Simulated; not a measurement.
# Ga4Pb2Ag4, r2SCAN: a self-consistent calculation at fixed positions

Program: an electronic-structure code (development build), plane waves with its own PAW datasets. The cell is a known structure type with other elements put in, at an estimated volume. It was generated, and needn't be a real material.

## Input

Lengths are in Å, energies in eV and positions fractional. Keys for the starting density, mixing and convergence are left out.

```yaml
crystal:
  lattice:
    - [3.006399, 4.613227, 3.466524]
    - [6.442299, 0.0, 0.0]
    - [-3.006399, 4.613227, -3.466524]
  atoms:
    - { symbol: Ga, position: [0.6207, 0.865, 0.7447] }
    - { symbol: Ga, position: [0.2447, 0.635, 0.1207] }
    - { symbol: Ga, position: [0.3793, 0.135, 0.2553] }
    - { symbol: Ga, position: [0.7553, 0.365, 0.8793] }
    - { symbol: Pb, position: [0.37882, 0.75, 0.87882] }
    - { symbol: Pb, position: [0.62118, 0.25, 0.12118] }
    - { symbol: Ag, position: [0.5, 0.0, 0.5] }
    - { symbol: Ag, position: [0.0, 0.5, 0.0] }
    - { symbol: Ag, position: [0.0, 0.5, 0.5] }
    - { symbol: Ag, position: [0.0, 0.0, 0.5] }
kpoints:
  mp_grid: { grid: [3, 4, 3], shift: [0.5, 0.5, 0.5] }
magnetization:
  spin_polarized: false
scf:
  occupations: { method: fermi_dirac }
  lower_state_search: "off"
hamiltonian:
  pseudopotentials: { kind: paw }
  xc: r2scan
basis:
  ecutwfc: 500
```

## Result

- Free energy: -69406.2605 eV per cell, -6940.6260 eV per atom (its zero depends on the PAW datasets)
- Energy extrapolated to zero smearing: -69406.1999 eV per cell
- Valence electrons: 156
- k-points at the start of the run: 12
- Spin: not polarised

Electrons near each atom are the smooth valence density's integral over a sphere (radii in Å: Ga 1.40, Pb 1.40, Ag 1.40). The spheres may overlap, only waves up to 11 Å⁻¹ are summed, and the values aren't ionic charges.

| Atom | Electrons |
|---|---|
| Ga 1 | 12.86 |
| Ga 2 | 12.86 |
| Ga 3 | 12.86 |
| Ga 4 | 12.86 |
| Pb 5 | 12.48 |
| Pb 6 | 12.48 |
| Ag 7 | 18.46 |
| Ag 8 | 18.46 |
| Ag 9 | 18.19 |
| Ag 10 | 18.19 |

Long-wave Fourier components of the smooth valence density, as its integral over the cell times exp(-iG·r), in electrons:

| h k l | d, Å | Re | Im |
|---|---|---|---|
| 0 0 1 | 5.543 | -1.08 | 0.00 |
| 1 0 0 | 5.543 | 1.08 | 0.00 |
| 0 1 -1 | 5.275 | -23.6 | 0.00 |
| 1 1 0 | 5.275 | -23.6 | 0.00 |
| 1 0 1 | 4.613 | -29.9 | 0.00 |
| 1 0 -1 | 3.466 | 10.6 | 0.00 |
| 1 1 1 | 3.348 | 38.3 | 0.00 |
| 1 -1 1 | 3.348 | -38.3 | 0.00 |
| 0 1 -2 | 3.249 | -12.1 | 0.00 |
| 2 1 0 | 3.249 | 12.1 | 0.00 |
| 1 2 -1 | 3.215 | -13.7 | 0.00 |
| 0 1 1 | 2.967 | -48.6 | 0.00 |
| 1 -1 0 | 2.967 | -48.6 | 0.00 |
| 0 2 -1 | 2.843 | -6.47 | 0.00 |

This state isn't known to be the ground state.
